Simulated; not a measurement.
# TbTe, PBE: a self-consistent calculation at fixed positions

Program: an electronic-structure code (development build), plane waves with its own PAW datasets. The cell is disordered. It was generated, and needn't be a real material.

## Input

Lengths are in Å, energies in eV and positions fractional. Keys for the starting density, mixing and convergence are left out.

```yaml
crystal:
  lattice:
    - [4.649602, -0.258786, -0.420923]
    - [-0.050113, 3.128425, -0.544237]
    - [1.151115, -0.338364, 4.227372]
  atoms:
    - { symbol: Tb, position: [0.632014, 0.97875, 0.005278] }
    - { symbol: Te, position: [0.069415, 0.612222, 0.371212] }
kpoints:
  mp_grid: { grid: [4, 6, 4], shift: [0.5, 0.5, 0.5] }
magnetization:
  spin_polarized: false
scf:
  occupations: { method: fermi_dirac }
  lower_state_search: "off"
hamiltonian:
  pseudopotentials: { kind: paw }
  xc: pbe
basis:
  ecutwfc: 420
```

## Result

- Free energy: -16920.4596 eV per cell, -8460.2298 eV per atom (its zero depends on the PAW datasets)
- Energy extrapolated to zero smearing: -16920.0497 eV per cell
- Valence electrons: 35
- k-points at the start of the run: 48
- Spin: not polarised

Electrons near each atom are the smooth valence density's integral over a sphere (radii in Å: Tb 1.40, Te 1.40). The spheres may overlap, only waves up to 11 Å⁻¹ are summed, and the values aren't ionic charges.

| Atom | Electrons |
|---|---|
| Tb 1 | 16.96 |
| Te 2 | 14.17 |

Long-wave Fourier components of the smooth valence density, as its integral over the cell times exp(-iG·r), in electrons:

| h k l | d, Å | Re | Im |
|---|---|---|---|
| 1 0 0 | 4.601 | 1.23 | 5.78 |
| 0 0 1 | 4.199 | 6.17 | -9.13 |
| 1 0 1 | 3.403 | -18.0 | 6.00 |
| 0 1 0 | 3.079 | 4.33 | 7.86 |
| 1 0 -1 | 2.868 | -10.8 | 16.6 |
| 0 1 -1 | 2.826 | 11.4 | -7.08 |
| 1 -1 0 | 2.573 | -13.6 | 6.23 |
| 1 -1 1 | 2.555 | -1.74 | 15.7 |
| 1 1 0 | 2.545 | -11.1 | 13.8 |
| 2 0 0 | 2.300 | 3.71 | -14.6 |
| 1 1 -1 | 2.284 | -9.77 | -0.92 |
| 0 1 1 | 2.240 | 15.7 | 1.60 |
| 2 0 1 | 2.180 | -7.61 | -8.29 |
| 0 0 2 | 2.099 | 8.01 | 5.69 |

This state isn't known to be the ground state.
